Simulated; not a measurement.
# P4Cu2Y2, PBE: a self-consistent calculation at fixed positions

Program: an electronic-structure code (development build), plane waves with its own PAW datasets. The cell is strained, with displaced atoms. It was generated, and needn't be a real material.

## Input

Lengths are in Å, energies in eV and positions fractional. Keys for the starting density, mixing and convergence are left out.

```yaml
crystal:
  lattice:
    - [2.580415, 2.701609, -0.019981]
    - [2.601956, -2.722919, 0.001528]
    - [0.033816, 0.038994, -9.774638]
  atoms:
    - { symbol: P, position: [0.276912, 0.297647, 0.005696] }
    - { symbol: P, position: [0.800287, 0.731809, 0.011554] }
    - { symbol: Cu, position: [0.229493, 0.289972, 0.504924] }
    - { symbol: Cu, position: [0.780097, 0.759188, 0.490476] }
    - { symbol: "Y", position: [0.251991, 0.775592, 0.775036] }
    - { symbol: "Y", position: [0.733056, 0.273247, 0.223015] }
    - { symbol: P, position: [0.346305, 0.734566, 0.337522] }
    - { symbol: P, position: [0.752424, 0.292781, 0.661975] }
kpoints:
  mp_grid: { grid: [5, 5, 2], shift: [0.0, 0.0, 0.5] }
magnetization:
  spin_polarized: false
scf:
  occupations: { method: fermi_dirac, width: 0.0168 }
  lower_state_search: "off"
hamiltonian:
  pseudopotentials: { kind: paw }
  xc: pbe
basis:
  ecutwfc: 420
```

## Result

- Free energy: -23976.6524 eV per cell, -2997.0815 eV per atom (its zero depends on the PAW datasets)
- Energy extrapolated to zero smearing: -23976.6493 eV per cell
- Valence electrons: 80
- k-points at the start of the run: 25
- Spin: not polarised

Electrons near each atom are the smooth valence density's integral over a sphere (radii in Å: P 1.39, Cu 1.40, Y 1.40). The spheres may overlap, only waves up to 11 Å⁻¹ are summed, and the values aren't ionic charges.

| Atom | Electrons |
|---|---|
| P 1 | 4.54 |
| P 2 | 4.53 |
| Cu 3 | 18.79 |
| Cu 4 | 18.84 |
| Y 5 | 8.93 |
| Y 6 | 9.09 |
| P 7 | 4.85 |
| P 8 | 4.71 |

Long-wave Fourier components of the smooth valence density, as its integral over the cell times exp(-iG·r), in electrons:

| h k l | d, Å | Re | Im |
|---|---|---|---|
| 0 0 1 | 9.774 | -29.3 | -1.02 |
| 0 0 2 | 4.887 | 22.3 | 0.04 |
| 0 1 0 | 3.762 | -5.02 | 0.60 |
| 1 0 0 | 3.732 | 3.10 | 0.24 |
| 0 1 -1 | 3.512 | 8.99 | -1.88 |
| 0 1 1 | 3.511 | -4.05 | 0.92 |
| 1 0 1 | 3.499 | 5.87 | 1.63 |
| 1 0 -1 | 3.474 | -13.8 | -1.75 |
| 0 0 3 | 3.258 | -27.0 | -2.03 |
| 0 1 -2 | 2.982 | 5.65 | -0.82 |
| 1 0 2 | 2.981 | 9.65 | -0.99 |
| 0 1 2 | 2.981 | -12.1 | 1.53 |
| 1 0 -2 | 2.951 | 2.20 | 0.22 |
| 1 -1 0 | 2.712 | 17.8 | 1.65 |

This state isn't known to be the ground state.
